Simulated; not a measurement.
# O8Nb2Cu2, r2SCAN: a self-consistent calculation at fixed positions

Program: an electronic-structure code (development build), plane waves with its own PAW datasets. The cell is a known structure type with other elements put in, at an estimated volume. It was generated, and needn't be a real material.

## Input

Lengths are in Å, energies in eV and positions fractional. Keys for the starting density, mixing and convergence are left out.

```yaml
crystal:
  lattice:
    - [0.0, 3.6486868, 0.0]
    - [6.09060605, -1.8243434, 0.0]
    - [1.95618136, 0.0, -6.05645817]
  atoms:
    - { symbol: O, position: [0.11344, 0.27468, 0.4853] }
    - { symbol: O, position: [0.83876, 0.72532, 0.5147] }
    - { symbol: O, position: [0.25313, 0.51886, 0.8539] }
    - { symbol: O, position: [0.73427, 0.48114, 0.1461] }
    - { symbol: Nb, position: [0.10317, 0.20634, 0.76946] }
    - { symbol: Nb, position: [0.89683, 0.79366, 0.23054] }
    - { symbol: O, position: [0.37116, 0.72492, 0.201] }
    - { symbol: O, position: [0.64624, 0.27508, 0.799] }
    - { symbol: O, position: [0.08013, 0.10966, 0.1391] }
    - { symbol: O, position: [0.97047, 0.89034, 0.8609] }
    - { symbol: Cu, position: [0.20479, 0.39422, 0.18645] }
    - { symbol: Cu, position: [0.81057, 0.60578, 0.81355] }
kpoints:
  mp_grid: { grid: [5, 3, 3], shift: [0.5, 0.5, 0.5] }
magnetization:
  spin_polarized: false
scf:
  occupations: { method: fermi_dirac }
  lower_state_search: "off"
hamiltonian:
  pseudopotentials: { kind: paw }
  xc: r2scan
basis:
  ecutwfc: 500
```

## Result

- Free energy: -26938.1705 eV per cell, -2244.8475 eV per atom (its zero depends on the PAW datasets)
- Energy extrapolated to zero smearing: -26938.0532 eV per cell
- Valence electrons: 112
- k-points at the start of the run: 23
- Spin: not polarised

Electrons near each atom are the smooth valence density's integral over a sphere (radii in Å: O 0.95, Nb 1.40, Cu 1.40). The spheres may overlap, only waves up to 11 Å⁻¹ are summed, and the values aren't ionic charges.

| Atom | Electrons |
|---|---|
| O 1 | 5.87 |
| O 2 | 5.87 |
| O 3 | 5.74 |
| O 4 | 5.74 |
| Nb 5 | 12.85 |
| Nb 6 | 12.85 |
| O 7 | 5.92 |
| O 8 | 5.92 |
| O 9 | 5.85 |
| O 10 | 5.85 |
| Cu 11 | 19.86 |
| Cu 12 | 19.86 |

Long-wave Fourier components of the smooth valence density, as its integral over the cell times exp(-iG·r), in electrons:

| h k l | d, Å | Re | Im |
|---|---|---|---|
| 0 0 1 | 6.056 | 22.4 | 0.00 |
| 0 1 0 | 5.796 | -27.5 | 0.00 |
| 0 1 1 | 5.030 | -7.27 | 0.00 |
| 0 1 -1 | 3.663 | -9.18 | 0.00 |
| 1 0 0 | 3.480 | 30.5 | -0.66 |
| 1 -1 0 | 3.480 | 30.5 | -0.66 |
| 1 0 1 | 3.146 | -17.1 | 0.30 |
| 1 -1 -1 | 3.146 | -17.1 | 0.30 |
| 0 1 2 | 3.104 | 3.66 | 0.00 |
| 0 0 2 | 3.028 | -35.4 | 0.00 |
| 0 2 1 | 2.997 | 38.6 | 0.00 |
| 1 0 -1 | 2.904 | 21.6 | -3.89 |
| 1 -1 1 | 2.904 | 21.6 | -3.89 |
| 0 2 0 | 2.898 | -10.8 | 0.00 |

This state isn't known to be the ground state.
